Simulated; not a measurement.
# Ir4As8, r2SCAN: a self-consistent calculation at fixed positions

Program: an electronic-structure code (development build), plane waves with its own PAW datasets. The cell is a slab in vacuum. It was generated, and needn't be a real material.

## Input

Lengths are in Å, energies in eV and positions fractional. Keys for the starting density, mixing and convergence are left out.

```yaml
crystal:
  lattice:
    - [6.122144, 0.0, 0.0]
    - [2.372147, 5.859205, 0.0]
    - [0.0, 0.0, 16.1654]
  atoms:
    - { symbol: Ir, position: [0.714673, 0.303726, 0.164563] }
    - { symbol: Ir, position: [0.288065, 0.164544, 0.347893] }
    - { symbol: Ir, position: [0.298355, 0.686702, 0.165864] }
    - { symbol: Ir, position: [0.739007, 0.783854, 0.362808] }
    - { symbol: As, position: [0.687276, 0.139263, 0.31064] }
    - { symbol: As, position: [0.352825, 0.292395, 0.11872] }
    - { symbol: As, position: [0.363404, 0.807586, 0.027201] }
    - { symbol: As, position: [0.672764, 0.671878, 0.219602] }
    - { symbol: As, position: [0.849039, 0.360289, 0.020517] }
    - { symbol: As, position: [0.163731, 0.123882, 0.223034] }
    - { symbol: As, position: [0.166341, 0.626311, 0.316169] }
    - { symbol: As, position: [0.854285, 0.855403, 0.11223] }
kpoints:
  mp_grid: { grid: [3, 3, 1], shift: [0.0, 0.5, 0.0] }
magnetization:
  spin_polarized: false
scf:
  occupations: { method: fermi_dirac }
  lower_state_search: "off"
hamiltonian:
  pseudopotentials: { kind: paw }
  xc: r2scan
basis:
  ecutwfc: 500
```

## Result

- Free energy: -86705.0919 eV per cell, -7225.4243 eV per atom (its zero depends on the PAW datasets)
- Energy extrapolated to zero smearing: -86704.9334 eV per cell
- Valence electrons: 188
- k-points at the start of the run: 5
- Spin: not polarised

Electrons near each atom are the smooth valence density's integral over a sphere (radii in Å: Ir 1.40, As 1.40). The spheres may overlap, only waves up to 11 Å⁻¹ are summed, and the values aren't ionic charges.

| Atom | Electrons |
|---|---|
| Ir 1 | 16.10 |
| Ir 2 | 15.98 |
| Ir 3 | 16.08 |
| Ir 4 | 15.91 |
| As 5 | 14.17 |
| As 6 | 14.14 |
| As 7 | 13.70 |
| As 8 | 14.27 |
| As 9 | 13.64 |
| As 10 | 14.34 |
| As 11 | 13.83 |
| As 12 | 13.82 |

Long-wave Fourier components of the smooth valence density, as its integral over the cell times exp(-iG·r), in electrons:

| h k l | d, Å | Re | Im |
|---|---|---|---|
| 0 0 1 | 16.165 | 41.5 | -135 |
| 0 0 2 | 8.083 | -38.6 | -23.1 |
| 0 1 0 | 5.859 | 3.30 | 2.94 |
| 1 0 0 | 5.675 | -10.6 | 2.41 |
| 0 1 1 | 5.508 | -9.80 | -5.50 |
| 0 1 -1 | 5.508 | -11.3 | 3.48 |
| 0 0 3 | 5.388 | 16.8 | -12.8 |
| 1 0 1 | 5.354 | -2.45 | 8.94 |
| 1 0 -1 | 5.354 | -2.67 | -8.09 |
| 1 1 0 | 5.157 | -1.91 | -2.83 |
| 1 1 1 | 4.913 | 34.2 | -14.0 |
| 1 1 -1 | 4.913 | 17.4 | -23.5 |
| 0 1 2 | 4.744 | -5.55 | 15.6 |
| 0 1 -2 | 4.744 | -1.38 | -9.28 |

This state isn't known to be the ground state.
